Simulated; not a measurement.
# Cl4S4Hg6Br, a composed functional: a self-consistent calculation at fixed positions

Program: an electronic-structure code (development build), plane waves with its own PAW datasets. The cell is a crystal's, with a point defect. It was generated, and needn't be a real material.

## Input

Lengths are in Å, energies in eV and positions fractional. Keys for the starting density, mixing and convergence are left out.

```yaml
crystal:
  lattice:
    - [-4.75025, 4.852883, 4.630917]
    - [4.71888, -4.703125, 4.44979]
    - [4.524605, 4.477481, -4.481159]
  atoms:
    - { symbol: Cl, position: [0.053292, 0.036233, 0.037653] }
    - { symbol: Cl, position: [0.512706, 0.011294, 0.45993] }
    - { symbol: Cl, position: [0.48131, 0.529943, 0.026658] }
    - { symbol: Cl, position: [0.013453, 0.468304, 0.508104] }
    - { symbol: S, position: [0.530515, 0.525714, 0.521958] }
    - { symbol: S, position: [0.477418, 0.968661, 0.941605] }
    - { symbol: S, position: [0.937989, 0.496961, 0.994838] }
    - { symbol: S, position: [0.019143, 0.947668, 0.506225] }
    - { symbol: Hg, position: [0.263222, 0.551975, 0.308601] }
    - { symbol: Hg, position: [0.749124, 0.954893, 0.215345] }
    - { symbol: Hg, position: [0.313465, 0.262364, 0.558101] }
    - { symbol: Hg, position: [0.248289, 0.774796, 0.966864] }
    - { symbol: Hg, position: [0.548449, 0.275617, 0.259072] }
    - { symbol: Hg, position: [0.934747, 0.19096, 0.738601] }
    - { symbol: Br, position: [0.172101, 0.824996, 0.636998] }
kpoints:
  mp_grid: { grid: [3, 3, 3], shift: [0.5, 0.5, 0.5] }
magnetization:
  spin_polarized: false
scf:
  occupations: { method: cold, width: 0.0233 }
  lower_state_search: "off"
hamiltonian:
  pseudopotentials: { kind: paw }
  xc: { exchange: r2scan, correlation: pbesol }
basis:
  ecutwfc: 500
```

## Result

- Free energy: -93831.2657 eV per cell, -6255.4177 eV per atom (its zero depends on the PAW datasets)
- Energy extrapolated to zero smearing: -93831.2658 eV per cell
- Valence electrons: 179
- k-points at the start of the run: 14
- Spin: not polarised

Electrons near each atom are the smooth valence density's integral over a sphere (radii in Å: Cl 1.28, S 1.32, Hg 1.40, Br 1.40). The spheres may overlap, only waves up to 11 Å⁻¹ are summed, and the values aren't ionic charges.

| Atom | Electrons |
|---|---|
| Cl 1 | 6.18 |
| Cl 2 | 6.21 |
| Cl 3 | 6.19 |
| Cl 4 | 6.31 |
| S 5 | 5.37 |
| S 6 | 5.77 |
| S 7 | 5.07 |
| S 8 | 5.48 |
| Hg 9 | 18.43 |
| Hg 10 | 18.52 |
| Hg 11 | 18.51 |
| Hg 12 | 18.82 |
| Hg 13 | 18.45 |
| Hg 14 | 18.39 |
| Br 15 | 6.61 |

Long-wave Fourier components of the smooth valence density, as its integral over the cell times exp(-iG·r), in electrons:

| h k l | d, Å | Re | Im |
|---|---|---|---|
| 1 -1 0 | 6.724 | -6.74 | 20.6 |
| 1 0 0 | 6.610 | -6.74 | -27.9 |
| 1 0 -1 | 6.492 | -7.45 | -24.7 |
| 0 1 0 | 6.455 | 7.60 | -17.1 |
| 0 0 1 | 6.406 | -7.83 | -20.5 |
| 0 1 -1 | 6.400 | 4.03 | 22.3 |
| 1 -1 1 | 4.659 | -17.6 | 1.39 |
| 1 -1 -1 | 4.618 | -24.0 | 3.03 |
| 1 1 -1 | 4.538 | -26.7 | -19.2 |
| 2 -1 0 | 3.892 | -15.4 | 30.9 |
| 2 -1 -1 | 3.856 | -3.74 | 36.5 |
| 2 0 -1 | 3.811 | 14.4 | -20.7 |
| 1 -2 0 | 3.798 | 10.3 | 28.8 |
| 1 -2 1 | 3.798 | -16.8 | -34.1 |

This state isn't known to be the ground state.
